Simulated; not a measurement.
# Cd2Cl4, a composed functional: a self-consistent calculation at fixed positions

Program: an electronic-structure code (development build), plane waves with its own PAW datasets. The cell is a known structure type with other elements put in, at an estimated volume, with no exact symmetry. It was generated, and needn't be a real material.

## Input

Lengths are in Å, energies in eV and positions fractional. Keys for the starting density, mixing and convergence are left out.

```yaml
crystal:
  lattice:
    - [5.88356398, 3.37368314, -0.01669675]
    - [-1.93801799, 3.33355105, -0.00325727]
    - [1.95102925, 1.11301057, 5.93004011]
  atoms:
    - { symbol: Cd, position: [0.980397, 0.963201, 0.016664] }
    - { symbol: Cd, position: [0.509285, 0.531311, 0.995701] }
    - { symbol: Cl, position: [0.243566, 0.511249, 0.739943] }
    - { symbol: Cl, position: [0.731873, 0.021929, 0.815588] }
    - { symbol: Cl, position: [0.230356, 0.939969, 0.255317] }
    - { symbol: Cl, position: [0.700422, 0.500821, 0.279415] }
kpoints:
  mp_grid: { grid: [3, 5, 3], shift: [0.5, 0.5, 0.0] }
magnetization:
  spin_polarized: false
scf:
  occupations: { method: fermi_dirac }
  lower_state_search: "off"
hamiltonian:
  pseudopotentials: { kind: paw }
  xc: { exchange: r2scan, correlation: pbesol }
basis:
  ecutwfc: 500
```

## Result

- Free energy: -20907.9978 eV per cell, -3484.6663 eV per atom (its zero depends on the PAW datasets)
- Energy extrapolated to zero smearing: -20907.9978 eV per cell
- Valence electrons: 68
- k-points at the start of the run: 23
- Spin: not polarised

Electrons near each atom are the smooth valence density's integral over a sphere (radii in Å: Cd 1.40, Cl 1.28). The spheres may overlap, only waves up to 11 Å⁻¹ are summed, and the values aren't ionic charges.

| Atom | Electrons |
|---|---|
| Cd 1 | 18.51 |
| Cd 2 | 18.62 |
| Cl 3 | 6.20 |
| Cl 4 | 6.35 |
| Cl 5 | 6.23 |
| Cl 6 | 6.24 |

Long-wave Fourier components of the smooth valence density, as its integral over the cell times exp(-iG·r), in electrons:

| h k l | d, Å | Re | Im |
|---|---|---|---|
| 1 0 0 | 6.348 | -1.66 | 2.87 |
| 0 0 1 | 5.936 | 35.8 | -1.85 |
| 1 0 1 | 5.382 | 0.28 | 3.34 |
| 0 1 0 | 3.856 | -0.49 | 7.99 |
| 1 0 -1 | 3.730 | -0.57 | 5.60 |
| 2 0 1 | 3.328 | 25.6 | 0.38 |
| 1 -1 0 | 3.303 | 27.0 | 0.60 |
| 1 1 0 | 3.288 | 30.3 | 2.01 |
| 0 1 -1 | 3.236 | 0.25 | 7.63 |
| 0 1 1 | 3.231 | 4.12 | 3.76 |
| 2 0 0 | 3.174 | 13.0 | -2.59 |
| 1 0 2 | 3.147 | -3.53 | -0.20 |
| 1 -1 1 | 3.143 | 12.4 | -0.12 |
| 1 1 1 | 3.126 | 12.7 | -0.39 |

This state isn't known to be the ground state.
